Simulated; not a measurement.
# SrGa4, LDA: a self-consistent calculation at fixed positions

Program: an electronic-structure code (development build), plane waves with its own PAW datasets. The cell is a known structure type with other elements put in, at an estimated volume, with no exact symmetry. It was generated, and needn't be a real material.

## Input

Lengths are in Å, energies in eV and positions fractional. Keys for the starting density, mixing and convergence are left out.

```yaml
crystal:
  lattice:
    - [-0.06145768, 4.36446274, -0.07148115]
    - [4.50510638, -0.06145768, 0.03913458]
    - [2.17444851, 2.23803616, -5.29402688]
  atoms:
    - { symbol: Sr, position: [0.970145, 0.942051, 0.017398] }
    - { symbol: Ga, position: [0.343665, 0.374865, 0.251921] }
    - { symbol: Ga, position: [0.630313, 0.657457, 0.762762] }
    - { symbol: Ga, position: [0.752111, 0.260563, 0.476896] }
    - { symbol: Ga, position: [0.280011, 0.757017, 0.482698] }
kpoints:
  mp_grid: { grid: [5, 4, 4], shift: [0.0, 0.0, 0.5] }
magnetization:
  spin_polarized: false
scf:
  occupations: { method: fermi_dirac, width: 0.0429 }
  lower_state_search: "off"
hamiltonian:
  pseudopotentials: { kind: paw }
  xc: lda
basis:
  ecutwfc: 420
```

## Result

- Free energy: -18274.2656 eV per cell, -3654.8531 eV per atom (its zero depends on the PAW datasets)
- Energy extrapolated to zero smearing: -18274.2613 eV per cell
- Valence electrons: 62
- k-points at the start of the run: 40
- Spin: not polarised

Electrons near each atom are the smooth valence density's integral over a sphere (radii in Å: Sr 1.40, Ga 1.40). The spheres may overlap, only waves up to 11 Å⁻¹ are summed, and the values aren't ionic charges.

| Atom | Electrons |
|---|---|
| Sr 1 | 8.07 |
| Ga 2 | 12.30 |
| Ga 3 | 12.15 |
| Ga 4 | 12.14 |
| Ga 5 | 12.15 |

Long-wave Fourier components of the smooth valence density, as its integral over the cell times exp(-iG·r), in electrons:

| h k l | d, Å | Re | Im |
|---|---|---|---|
| 0 0 1 | 5.275 | -14.4 | -3.72 |
| 0 1 0 | 4.167 | -7.61 | 3.67 |
| 0 1 1 | 4.117 | -10.7 | 4.06 |
| 1 0 1 | 4.078 | -8.48 | -0.04 |
| 1 0 0 | 3.985 | -8.72 | 0.27 |
| 1 -1 0 | 3.177 | 4.58 | 3.42 |
| 1 1 1 | 3.091 | 3.68 | 1.39 |
| 0 1 -1 | 2.795 | 17.4 | 1.09 |
| 1 0 2 | 2.782 | 11.9 | -0.56 |
| 1 -1 1 | 2.765 | 22.0 | 0.34 |
| 0 1 2 | 2.749 | 14.3 | -1.25 |
| 1 0 -1 | 2.695 | 17.9 | 2.55 |
| 1 1 2 | 2.680 | 25.4 | 2.38 |
| 1 -1 -1 | 2.679 | 21.0 | -3.10 |

This state isn't known to be the ground state.
